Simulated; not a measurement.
# Ni4Si4Y3C3, PBE: a self-consistent calculation at fixed positions

Program: an electronic-structure code (development build), plane waves with its own PAW datasets. The cell is a known structure type with other elements put in, at an estimated volume. It was generated, and needn't be a real material.

## Input

Lengths are in Å, energies in eV and positions fractional. Keys for the starting density, mixing and convergence are left out.

```yaml
crystal:
  lattice:
    - [0.0, 3.753528, 0.0]
    - [3.753528, 0.0, 0.0]
    - [1.876764, 1.876764, -13.522521]
  atoms:
    - { symbol: Ni, position: [0.10105, 0.60105, 0.7979] }
    - { symbol: Ni, position: [0.60105, 0.10105, 0.7979] }
    - { symbol: Ni, position: [0.89895, 0.39895, 0.2021] }
    - { symbol: Ni, position: [0.39895, 0.89895, 0.2021] }
    - { symbol: Si, position: [0.1471, 0.1471, 0.7058] }
    - { symbol: Si, position: [0.8529, 0.8529, 0.2942] }
    - { symbol: Si, position: [0.5578, 0.5578, 0.8844] }
    - { symbol: Si, position: [0.4422, 0.4422, 0.1156] }
    - { symbol: "Y", position: [0.0, 0.0, 0.0] }
    - { symbol: C, position: [0.2037, 0.2037, 0.5926] }
    - { symbol: C, position: [0.7963, 0.7963, 0.4074] }
    - { symbol: C, position: [0.5, 0.5, 0.0] }
    - { symbol: "Y", position: [0.29935, 0.29935, 0.4013] }
    - { symbol: "Y", position: [0.70065, 0.70065, 0.5987] }
kpoints:
  mp_grid: { grid: [5, 5, 2], shift: [0.0, 0.0, 0.5] }
magnetization:
  spin_polarized: false
scf:
  occupations: { method: fermi_dirac }
  lower_state_search: "off"
hamiltonian:
  pseudopotentials: { kind: paw }
  xc: pbe
basis:
  ecutwfc: 420
```

## Result

- Free energy: -38204.0723 eV per cell, -2728.8623 eV per atom (its zero depends on the PAW datasets)
- Energy extrapolated to zero smearing: -38203.9780 eV per cell
- Valence electrons: 133
- k-points at the start of the run: 15
- Spin: not polarised

Electrons near each atom are the smooth valence density's integral over a sphere (radii in Å: Ni 1.38, Si 1.40, Y 1.40, C 1.06). The spheres may overlap, only waves up to 11 Å⁻¹ are summed, and the values aren't ionic charges.

| Atom | Electrons |
|---|---|
| Ni 1 | 18.27 |
| Ni 2 | 18.27 |
| Ni 3 | 18.27 |
| Ni 4 | 18.27 |
| Si 5 | 4.96 |
| Si 6 | 4.96 |
| Si 7 | 5.00 |
| Si 8 | 5.00 |
| Y 9 | 8.90 |
| C 10 | 4.08 |
| C 11 | 4.08 |
| C 12 | 4.51 |
| Y 13 | 8.87 |
| Y 14 | 8.87 |

Long-wave Fourier components of the smooth valence density, as its integral over the cell times exp(-iG·r), in electrons:

| h k l | d, Å | Re | Im |
|---|---|---|---|
| 0 0 1 | 13.523 | 15.3 | 0.00 |
| 0 0 2 | 6.761 | -38.7 | 0.00 |
| 0 0 3 | 4.508 | -32.6 | 0.00 |
| 0 1 0 | 3.718 | 0.10 | 0.00 |
| 0 1 1 | 3.718 | 0.10 | 0.00 |
| 1 0 0 | 3.718 | 0.10 | 0.00 |
| 1 0 1 | 3.718 | 0.10 | 0.00 |
| 0 1 2 | 3.465 | 4.32 | 0.00 |
| 0 1 -1 | 3.465 | 4.32 | 0.00 |
| 1 0 2 | 3.465 | 4.32 | 0.00 |
| 1 0 -1 | 3.465 | 4.32 | 0.00 |
| 0 0 4 | 3.381 | 14.5 | 0.00 |
| 0 1 3 | 3.084 | -2.51 | 0.00 |
| 0 1 -2 | 3.084 | -2.52 | 0.00 |

This state isn't known to be the ground state.
